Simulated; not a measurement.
# RbF, r2SCAN: a self-consistent calculation at fixed positions

Program: an electronic-structure code (development build), plane waves with its own PAW datasets. The cell is strained, with displaced atoms. It was generated, and needn't be a real material.

## Input

Lengths are in Å, energies in eV and positions fractional. Keys for the starting density, mixing and convergence are left out.

```yaml
crystal:
  lattice:
    - [-0.02648, 2.812376, 2.794565]
    - [2.818369, -0.026998, 2.795083]
    - [2.828355, 2.82288, -0.036984]
  atoms:
    - { symbol: Rb, position: [0.948027, 0.037936, 0.023457] }
    - { symbol: F, position: [0.41452, 0.536314, 0.570386] }
kpoints:
  mp_grid: { grid: [6, 6, 6], shift: [0.0, 0.0, 0.5] }
magnetization:
  spin_polarized: false
scf:
  occupations: { method: fermi_dirac }
  lower_state_search: "off"
hamiltonian:
  pseudopotentials: { kind: paw }
  xc: r2scan
basis:
  ecutwfc: 500
```

## Result

- Free energy: -4090.5726 eV per cell, -2045.2863 eV per atom (its zero depends on the PAW datasets)
- Energy extrapolated to zero smearing: -4090.5726 eV per cell
- Valence electrons: 16
- k-points at the start of the run: 108
- Spin: not polarised

Electrons near each atom are the smooth valence density's integral over a sphere (radii in Å: Rb 1.40, F 0.96). The spheres may overlap, only waves up to 11 Å⁻¹ are summed, and the values aren't ionic charges.

| Atom | Electrons |
|---|---|
| Rb 1 | 7.48 |
| F 2 | 6.71 |

Long-wave Fourier components of the smooth valence density, as the integral over the cell of the density times exp(-iG·r), in electrons:

| h k l | d, Å | Re | Im |
|---|---|---|---|
| 0 0 1 | 3.287 | -0.69 | 1.82 |
| 0 1 0 | 3.271 | -1.20 | 0.23 |
| 1 0 0 | 3.270 | -0.64 | -1.50 |
| 1 1 1 | 3.229 | -1.20 | 0.50 |
| 0 1 1 | 2.836 | 7.87 | -4.85 |
| 1 0 1 | 2.831 | 9.23 | 1.21 |
| 1 1 0 | 2.813 | 8.99 | 1.99 |
| 1 0 -1 | 2.010 | 3.89 | 4.18 |
| 1 -1 0 | 2.010 | 4.45 | 3.77 |
| 0 1 -1 | 2.009 | 5.76 | 0.69 |
| 1 1 2 | 1.998 | 5.12 | -2.54 |
| 1 2 1 | 1.984 | 5.40 | -1.92 |
| 2 1 1 | 1.982 | 5.34 | 2.02 |
| 1 -1 -1 | 1.716 | -0.38 | -2.38 |

This state isn't known to be the ground state.
